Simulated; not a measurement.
# Ca6Ru2N6, r2SCAN: a self-consistent calculation at fixed positions

Program: an electronic-structure code (development build), plane waves with its own PAW datasets. The cell is a known structure type with other elements put in, at an estimated volume. It was generated, and needn't be a real material.

## Input

Lengths are in Å, energies in eV and positions fractional. Keys for the starting density, mixing and convergence are left out.

```yaml
crystal:
  lattice:
    - [7.089922, 0.0, 0.0]
    - [-3.544961, 6.140056, 0.0]
    - [0.0, 0.0, 5.057553]
  atoms:
    - { symbol: Ca, position: [0.35678, 0.28378, 0.25] }
    - { symbol: Ca, position: [0.073, 0.35678, 0.75] }
    - { symbol: Ca, position: [0.71622, 0.073, 0.25] }
    - { symbol: Ca, position: [0.64322, 0.71622, 0.75] }
    - { symbol: Ca, position: [0.927, 0.64322, 0.25] }
    - { symbol: Ca, position: [0.28378, 0.927, 0.75] }
    - { symbol: Ru, position: [0.3333, 0.6667, 0.25] }
    - { symbol: Ru, position: [0.6666, 0.3333, 0.75] }
    - { symbol: "N", position: [0.0922, 0.3988, 0.25] }
    - { symbol: "N", position: [0.6934, 0.0922, 0.75] }
    - { symbol: "N", position: [0.6012, 0.6934, 0.25] }
    - { symbol: "N", position: [0.9078, 0.6012, 0.75] }
    - { symbol: "N", position: [0.3066, 0.9078, 0.25] }
    - { symbol: "N", position: [0.3988, 0.3066, 0.75] }
kpoints:
  mp_grid: { grid: [3, 3, 4], shift: [0.0, 0.0, 0.0] }
magnetization:
  spin_polarized: false
scf:
  occupations: { method: tetrahedron }
  lower_state_search: "off"
hamiltonian:
  pseudopotentials: { kind: paw }
  xc: r2scan
basis:
  ecutwfc: 500
```

## Result

- Free energy: -25030.3375 eV per cell, -1787.8812 eV per atom (its zero depends on the PAW datasets)
- Valence electrons: 122
- k-points at the start of the run: 15
- Spin: not polarised

Electrons near each atom are the smooth valence density's integral over a sphere (radii in Å: Ca 1.40, Ru 1.40, N 1.02). The spheres may overlap, only waves up to 11 Å⁻¹ are summed, and the values aren't ionic charges.

| Atom | Electrons |
|---|---|
| Ca 1 | 8.62 |
| Ca 2 | 8.62 |
| Ca 3 | 8.62 |
| Ca 4 | 8.62 |
| Ca 5 | 8.62 |
| Ca 6 | 8.62 |
| Ru 7 | 16.39 |
| Ru 8 | 16.39 |
| N 9 | 4.98 |
| N 10 | 4.98 |
| N 11 | 4.98 |
| N 12 | 4.98 |
| N 13 | 4.98 |
| N 14 | 4.98 |

Long-wave Fourier components of the smooth valence density, as its integral over the cell times exp(-iG·r), in electrons:

| h k l | d, Å | Re | Im |
|---|---|---|---|
| 0 1 0 | 6.140 | -15.9 | 0.00 |
| 1 0 0 | 6.140 | -15.9 | 0.00 |
| 1 -1 0 | 6.140 | -15.9 | 0.00 |
| 0 1 1 | 3.904 | 18.7 | 0.00 |
| 0 1 -1 | 3.904 | -18.7 | 0.00 |
| 1 0 1 | 3.904 | -18.7 | -0.01 |
| 1 0 -1 | 3.904 | 18.7 | 0.01 |
| 1 -1 1 | 3.904 | 18.7 | 0.01 |
| 1 -1 -1 | 3.904 | -18.7 | -0.01 |
| 1 1 0 | 3.545 | -3.15 | 0.01 |
| 1 -2 0 | 3.545 | -3.15 | 0.01 |
| 2 -1 0 | 3.545 | -3.15 | 0.01 |
| 0 2 0 | 3.070 | -16.5 | 0.00 |
| 2 0 0 | 3.070 | -16.5 | -0.01 |

This state isn't known to be the ground state.
